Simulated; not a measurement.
# LaSiAl2Ru2, r2SCAN with spin-orbit coupling: a self-consistent calculation at fixed positions

Program: an electronic-structure code (development build), plane waves with its own PAW datasets. The cell is a known structure type with other elements put in, at an estimated volume. It was generated, and needn't be a real material.

## Input

Lengths are in Å, energies in eV and positions fractional. Keys for the starting density, mixing and convergence are left out.

```yaml
crystal:
  lattice:
    - [4.376307, 0.0, 0.0]
    - [0.0, 4.376307, 0.0]
    - [0.0, 0.0, 5.884239]
  atoms:
    - { symbol: La, position: [0.0, 0.0, 0.5] }
    - { symbol: Si, position: [0.0, 0.0, 0.0] }
    - { symbol: Al, position: [0.5, 0.5, 0.2537] }
    - { symbol: Al, position: [0.5, 0.5, 0.7463] }
    - { symbol: Ru, position: [0.0, 0.5, 0.0] }
    - { symbol: Ru, position: [0.5, 0.0, 0.0] }
kpoints:
  mp_grid: { grid: [4, 4, 3], shift: [0.0, 0.0, 0.5] }
magnetization:
  noncollinear: true
  spin_orbit: true
scf:
  occupations: { method: fermi_dirac, width: 0.0129 }
hamiltonian:
  pseudopotentials: { kind: paw_fr }
  xc: r2scan
basis:
  ecutwfc: 500
```

## Result

- Free energy: -19741.6443 eV per cell, -3290.2740 eV per atom (its zero depends on the PAW datasets)
- Energy extrapolated to zero smearing: -19741.6439 eV per cell
- Valence electrons: 53
- k-points at the start of the run: 12
- Spin: spinor wavefunctions, with every site's spin moment under 0.01 μB

Electrons near each atom are the smooth valence density's integral over a sphere (radii in Å: La 1.40, Si 1.40, Al 1.40, Ru 1.40). The spheres may overlap, only waves up to 11 Å⁻¹ are summed, and the values aren't ionic charges.

| Atom | Electrons |
|---|---|
| La 1 | 8.17 |
| Si 2 | 4.72 |
| Al 3 | 2.13 |
| Al 4 | 2.13 |
| Ru 5 | 15.53 |
| Ru 6 | 15.53 |

Long-wave Fourier components of the smooth valence density, as its integral over the cell times exp(-iG·r), in electrons:

| h k l | d, Å | Re | Im |
|---|---|---|---|
| 0 0 1 | 5.884 | 22.5 | 0.00 |
| 0 1 0 | 4.376 | 5.92 | 0.00 |
| 1 0 0 | 4.376 | 5.92 | 0.00 |
| 0 1 1 | 3.512 | -3.40 | 0.00 |
| 0 1 -1 | 3.512 | -3.40 | 0.00 |
| 1 0 1 | 3.512 | -3.40 | 0.00 |
| 1 0 -1 | 3.512 | -3.40 | 0.00 |
| 1 1 0 | 3.095 | -13.6 | 0.00 |
| 1 -1 0 | 3.095 | -13.6 | 0.00 |
| 0 0 2 | 2.942 | 22.7 | 0.00 |
| 1 1 1 | 2.739 | -20.2 | 0.00 |
| 1 1 -1 | 2.739 | -20.2 | 0.00 |
| 1 -1 1 | 2.739 | -20.2 | 0.00 |
| 1 -1 -1 | 2.739 | -20.2 | 0.00 |

This state isn't known to be the ground state.
